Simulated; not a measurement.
# TbO2, r2SCAN with spin-orbit coupling: a self-consistent calculation at fixed positions

Program: an electronic-structure code (development build), plane waves with its own PAW datasets. The cell is strained, with displaced atoms. It was generated, and needn't be a real material.

## Input

Lengths are in Å, energies in eV and positions fractional. Keys for the starting density, mixing and convergence are left out.

```yaml
crystal:
  lattice:
    - [-0.023206, 2.725357, 2.674164]
    - [2.676687, -0.036835, 2.687793]
    - [2.630473, 2.692772, 0.009379]
  atoms:
    - { symbol: Tb, position: [0.963932, 0.997889, 0.040908], spin: 6, spin_axis: [-0.00608, 0.71377, 0.70036] }
    - { symbol: O, position: [0.225663, 0.245482, 0.269445] }
    - { symbol: O, position: [0.746784, 0.767872, 0.700706] }
kpoints:
  mp_grid: { grid: [6, 6, 6], shift: [0.0, 0.5, 0.5] }
magnetization:
  noncollinear: true
  spin_orbit: true
scf:
  occupations: { method: fermi_dirac }
hamiltonian:
  pseudopotentials: { kind: paw_fr }
  xc: r2scan
basis:
  ecutwfc: 500
```

## Result

- Free energy: -11079.0093 eV per cell, -3693.0031 eV per atom (its zero depends on the PAW datasets)
- Energy extrapolated to zero smearing: -11079.0038 eV per cell
- Valence electrons: 31
- k-points at the start of the run: 216
- Spin: spinor wavefunctions
- Total spin moment of the cell: about (0.0, 5.0, 4.9) μB

Electrons near each atom are the smooth valence density's integral over a sphere (radii in Å: Tb 1.40, O 0.95). The spheres may overlap, only waves up to 11 Å⁻¹ are summed, and the values aren't ionic charges. The spin moments are the program's own, under a smooth weight round each atom that overlaps its neighbours', so an atom can show some of a neighbour's spin and they needn't add up to the total.

| Atom | Electrons | Spin moment (x, y, z), μB |
|---|---|---|
| Tb 1 | 16.78 | -0.04, 4.44, 4.36 |
| O 2 | 5.70 | 0.00, 0.29, 0.29 |
| O 3 | 5.73 | 0.00, 0.34, 0.34 |

Long-wave Fourier components of the smooth valence density, as its integral over the cell times exp(-iG·r), in electrons:

| h k l | d, Å | Re | Im |
|---|---|---|---|
| 0 1 0 | 3.142 | 12.4 | 0.12 |
| 1 0 0 | 3.121 | 12.0 | 2.67 |
| 1 1 1 | 3.086 | 12.4 | -0.08 |
| 0 0 1 | 3.071 | 9.20 | -3.11 |
| 1 0 1 | 2.727 | 2.19 | -1.85 |
| 1 1 0 | 2.676 | 1.71 | 2.10 |
| 0 1 1 | 2.664 | 1.71 | -2.93 |
| 1 -1 0 | 1.931 | 12.7 | 2.25 |
| 0 1 -1 | 1.911 | 12.1 | 1.10 |
| 2 1 1 | 1.909 | 12.4 | 2.72 |
| 1 2 1 | 1.896 | 12.5 | 0.52 |
| 1 1 2 | 1.882 | 11.7 | -0.60 |
| 1 0 -1 | 1.880 | 11.4 | 3.10 |
| 1 -1 1 | 1.652 | 4.51 | -0.43 |

This state isn't known to be the ground state. An open f shell has many self-consistent states, and a run often ends in a higher one.
